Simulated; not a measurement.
# Ag2Se4In2, r2SCAN: a self-consistent calculation at fixed positions

Program: an electronic-structure code (development build), plane waves with its own PAW datasets. The cell is strained, with displaced atoms. It was generated, and needn't be a real material.

## Input

Lengths are in Å, energies in eV and positions fractional. Keys for the starting density, mixing and convergence are left out.

```yaml
crystal:
  lattice:
    - [0.181687, 6.050418, -0.007861]
    - [6.120529, 0.181687, -0.106271]
    - [3.253062, 3.123594, -6.217669]
  atoms:
    - { symbol: Ag, position: [0.981813, 0.003069, 0.021974] }
    - { symbol: Ag, position: [0.71902, 0.234153, 0.511602] }
    - { symbol: Se, position: [0.371841, 0.407572, 0.737786] }
    - { symbol: Se, position: [0.653246, 0.113009, 0.236385] }
    - { symbol: Se, position: [0.8844, 0.931207, 0.720064] }
    - { symbol: Se, position: [0.161226, 0.646101, 0.206387] }
    - { symbol: In, position: [0.515297, 0.540904, 0.00314] }
    - { symbol: In, position: [0.306046, 0.772797, 0.46028] }
kpoints:
  mp_grid: { grid: [4, 4, 3], shift: [0.5, 0.0, 0.5] }
magnetization:
  spin_polarized: false
scf:
  occupations: { method: gaussian, width: 0.2972 }
  lower_state_search: "off"
hamiltonian:
  pseudopotentials: { kind: paw }
  xc: r2scan
basis:
  ecutwfc: 500
```

## Result

- Free energy: -48346.4369 eV per cell, -6043.3046 eV per atom (its zero depends on the PAW datasets)
- Energy extrapolated to zero smearing: -48346.4366 eV per cell
- Valence electrons: 128
- k-points at the start of the run: 24
- Spin: not polarised

Electrons near each atom are the smooth valence density's integral over a sphere (radii in Å: Ag 1.40, Se 1.40, In 1.40). The spheres may overlap, only waves up to 11 Å⁻¹ are summed, and the values aren't ionic charges.

| Atom | Electrons |
|---|---|
| Ag 1 | 18.21 |
| Ag 2 | 18.13 |
| Se 3 | 15.07 |
| Se 4 | 15.29 |
| Se 5 | 15.10 |
| Se 6 | 15.20 |
| In 7 | 11.46 |
| In 8 | 11.45 |

Long-wave Fourier components of the smooth valence density, as the integral over the cell of the density times exp(-iG·r), in electrons:

| h k l | d, Å | Re | Im |
|---|---|---|---|
| 0 0 1 | 6.158 | 1.53 | -3.63 |
| 0 1 1 | 5.548 | 7.52 | 6.51 |
| 1 0 1 | 5.427 | 10.2 | -6.88 |
| 1 0 0 | 5.423 | -0.71 | 8.02 |
| 0 1 0 | 5.401 | 12.6 | -3.46 |
| 1 1 1 | 4.430 | 0.33 | -2.24 |
| 1 -1 0 | 4.174 | -0.43 | 15.2 |
| 1 1 2 | 3.640 | 47.1 | -52.3 |
| 1 1 0 | 3.554 | 55.4 | 44.5 |
| 1 -1 -1 | 3.491 | 37.7 | -42.2 |
| 0 1 2 | 3.462 | 3.25 | -6.42 |
| 1 -1 1 | 3.420 | 34.9 | 46.7 |
| 1 0 2 | 3.397 | 5.07 | 0.59 |
| 1 0 -1 | 3.394 | 12.7 | -6.28 |

This state isn't known to be the ground state.
